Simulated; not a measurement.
# Li2Re, a composed functional: a self-consistent calculation at fixed positions

Program: an electronic-structure code (development build), plane waves with its own PAW datasets. The cell is a known structure type with other elements put in, at an estimated volume. It was generated, and needn't be a real material.

## Input

Lengths are in Å, energies in eV and positions fractional. Keys for the starting density, mixing and convergence are left out.

```yaml
crystal:
  lattice:
    - [4.016249, 0.0, 0.0]
    - [-2.008125, 3.478177, 0.0]
    - [0.0, 0.0, 2.626269]
  atoms:
    - { symbol: Li, position: [0.3333, 0.6667, 0.5] }
    - { symbol: Li, position: [0.6666, 0.3333, 0.5] }
    - { symbol: Re, position: [0.0, 0.0, 0.0] }
kpoints:
  mp_grid: { grid: [5, 5, 7], shift: [0.0, 0.0, 0.0] }
magnetization:
  spin_polarized: false
scf:
  occupations: { method: gaussian, width: 0.0173 }
  lower_state_search: "off"
hamiltonian:
  pseudopotentials: { kind: paw }
  xc: { exchange: r2scan, correlation: pbe }
basis:
  ecutwfc: 500
```

## Result

- Free energy: -11286.3722 eV per cell, -3762.1241 eV per atom (its zero depends on the PAW datasets)
- Energy extrapolated to zero smearing: -11286.3719 eV per cell
- Valence electrons: 21
- k-points at the start of the run: 36
- Spin: not polarised

Electrons near each atom are the smooth valence density's integral over a sphere (radii in Å: Li 1.40, Re 1.40). The spheres may overlap, only waves up to 11 Å⁻¹ are summed, and the values aren't ionic charges.

| Atom | Electrons |
|---|---|
| Li 1 | 3.39 |
| Li 2 | 3.39 |
| Re 3 | 13.61 |

Long-wave Fourier components of the smooth valence density, as its integral over the cell times exp(-iG·r), in electrons:

| h k l | d, Å | Re | Im |
|---|---|---|---|
| 0 1 0 | 3.478 | 7.38 | 0.00 |
| 1 0 0 | 3.478 | 7.38 | 0.00 |
| 1 -1 0 | 3.478 | 7.38 | 0.00 |
| 0 0 1 | 2.626 | 3.55 | 0.00 |
| 0 1 1 | 2.096 | 6.41 | 0.00 |
| 0 1 -1 | 2.096 | 6.41 | 0.00 |
| 1 0 1 | 2.096 | 6.41 | 0.00 |
| 1 0 -1 | 2.096 | 6.41 | 0.00 |
| 1 -1 1 | 2.096 | 6.41 | 0.00 |
| 1 -1 -1 | 2.096 | 6.41 | 0.00 |
| 1 1 0 | 2.008 | 7.62 | 0.00 |
| 1 -2 0 | 2.008 | 7.62 | 0.00 |
| 2 -1 0 | 2.008 | 7.62 | 0.00 |
| 0 2 0 | 1.739 | 2.11 | 0.00 |

This state isn't known to be the ground state.
